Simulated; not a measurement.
# Eu4H8Tm2Os2O6, PBE: a self-consistent calculation at fixed positions

Program: an electronic-structure code (development build), plane waves with its own PAW datasets. The cell is a stack of two films. It was generated, and needn't be a real material.

## Input

Lengths are in Å, energies in eV and positions fractional. Keys for the starting density, mixing and convergence are left out.

```yaml
crystal:
  lattice:
    - [6.756804, -0.085595, 0.110292]
    - [-0.043663, 3.552737, -0.01545]
    - [0.212829, -0.058444, 13.223074]
  atoms:
    - { symbol: Eu, position: [0.840956, 0.818499, 0.303003] }
    - { symbol: Eu, position: [0.823371, 0.331991, 0.016511] }
    - { symbol: Eu, position: [0.337293, 0.810457, 0.146385] }
    - { symbol: Eu, position: [0.321303, 0.320312, 0.430985] }
    - { symbol: H, position: [0.608871, 0.81117, 0.468767] }
    - { symbol: H, position: [0.05754, 0.354798, 0.183615] }
    - { symbol: H, position: [0.113913, 0.832537, 0.544526] }
    - { symbol: H, position: [0.566164, 0.320489, 0.267999] }
    - { symbol: H, position: [0.724672, 0.855448, 0.117916] }
    - { symbol: H, position: [0.92967, 0.327856, 0.411888] }
    - { symbol: H, position: [0.221431, 0.833214, 0.327516] }
    - { symbol: H, position: [0.430016, 0.352946, 0.051098] }
    - { symbol: Tm, position: [0.16886, 0.28887, 0.639359] }
    - { symbol: Tm, position: [0.677293, 0.787192, 0.64294] }
    - { symbol: Os, position: [0.407301, 0.312875, 0.818358] }
    - { symbol: Os, position: [0.916089, 0.290062, 0.81588] }
    - { symbol: O, position: [0.170929, 0.263517, 0.878052] }
    - { symbol: O, position: [0.658921, 0.307996, 0.761006] }
    - { symbol: O, position: [0.366457, 0.791669, 0.723816] }
    - { symbol: O, position: [0.853345, 0.764452, 0.911138] }
    - { symbol: O, position: [0.460615, 0.782387, 0.904853] }
    - { symbol: O, position: [0.954531, 0.785898, 0.732999] }
kpoints:
  mp_grid: { grid: [3, 5, 2], shift: [0.5, 0.5, 0.0] }
magnetization:
  spin_polarized: false
scf:
  occupations: { method: fermi_dirac, width: 0.036 }
  lower_state_search: "off"
hamiltonian:
  pseudopotentials: { kind: paw }
  xc: pbe
basis:
  ecutwfc: 420
```

## Result

- Free energy: -87163.1050 eV per cell, -3961.9593 eV per atom (its zero depends on the PAW datasets)
- Energy extrapolated to zero smearing: -87162.8234 eV per cell
- Valence electrons: 190
- k-points at the start of the run: 16
- Spin: not polarised

Electrons near each atom are the smooth valence density's integral over a sphere (radii in Å: Eu 1.40, H 0.66, Tm 1.40, Os 1.40, O 0.95). The spheres may overlap, only waves up to 11 Å⁻¹ are summed, and the values aren't ionic charges.

| Atom | Electrons |
|---|---|
| Eu 1 | 14.67 |
| Eu 2 | 14.94 |
| Eu 3 | 14.69 |
| Eu 4 | 14.75 |
| H 5 | 0.61 |
| H 6 | 0.60 |
| H 7 | 0.65 |
| H 8 | 0.60 |
| H 9 | 0.65 |
| H 10 | 0.62 |
| H 11 | 0.65 |
| H 12 | 0.65 |
| Tm 13 | 21.05 |
| Tm 14 | 21.01 |
| Os 15 | 15.57 |
| Os 16 | 15.33 |
| O 17 | 5.85 |
| O 18 | 5.92 |
| O 19 | 5.65 |
| O 20 | 5.68 |
| O 21 | 5.54 |
| O 22 | 5.70 |

Long-wave Fourier components of the smooth valence density, as its integral over the cell times exp(-iG·r), in electrons:

| h k l | d, Å | Re | Im |
|---|---|---|---|
| 0 0 1 | 13.217 | 2.09 | 49.9 |
| 1 0 0 | 6.753 | 1.06 | -0.16 |
| 0 0 2 | 6.609 | -29.3 | -3.43 |
| 1 0 1 | 6.093 | 0.40 | 14.1 |
| 1 0 -1 | 5.936 | 5.40 | 12.0 |
| 1 0 2 | 4.801 | -6.11 | 1.99 |
| 1 0 -2 | 4.649 | 3.07 | -7.93 |
| 0 0 3 | 4.406 | 15.0 | -5.06 |
| 1 0 3 | 3.746 | 5.06 | 40.9 |
| 1 0 -3 | 3.637 | 26.0 | 19.3 |
| 0 1 0 | 3.552 | -6.70 | -9.09 |
| 0 1 -1 | 3.437 | -24.7 | 5.51 |
| 0 1 1 | 3.423 | 18.6 | -12.9 |
| 2 0 0 | 3.376 | -29.8 | 29.9 |

This state isn't known to be the ground state.
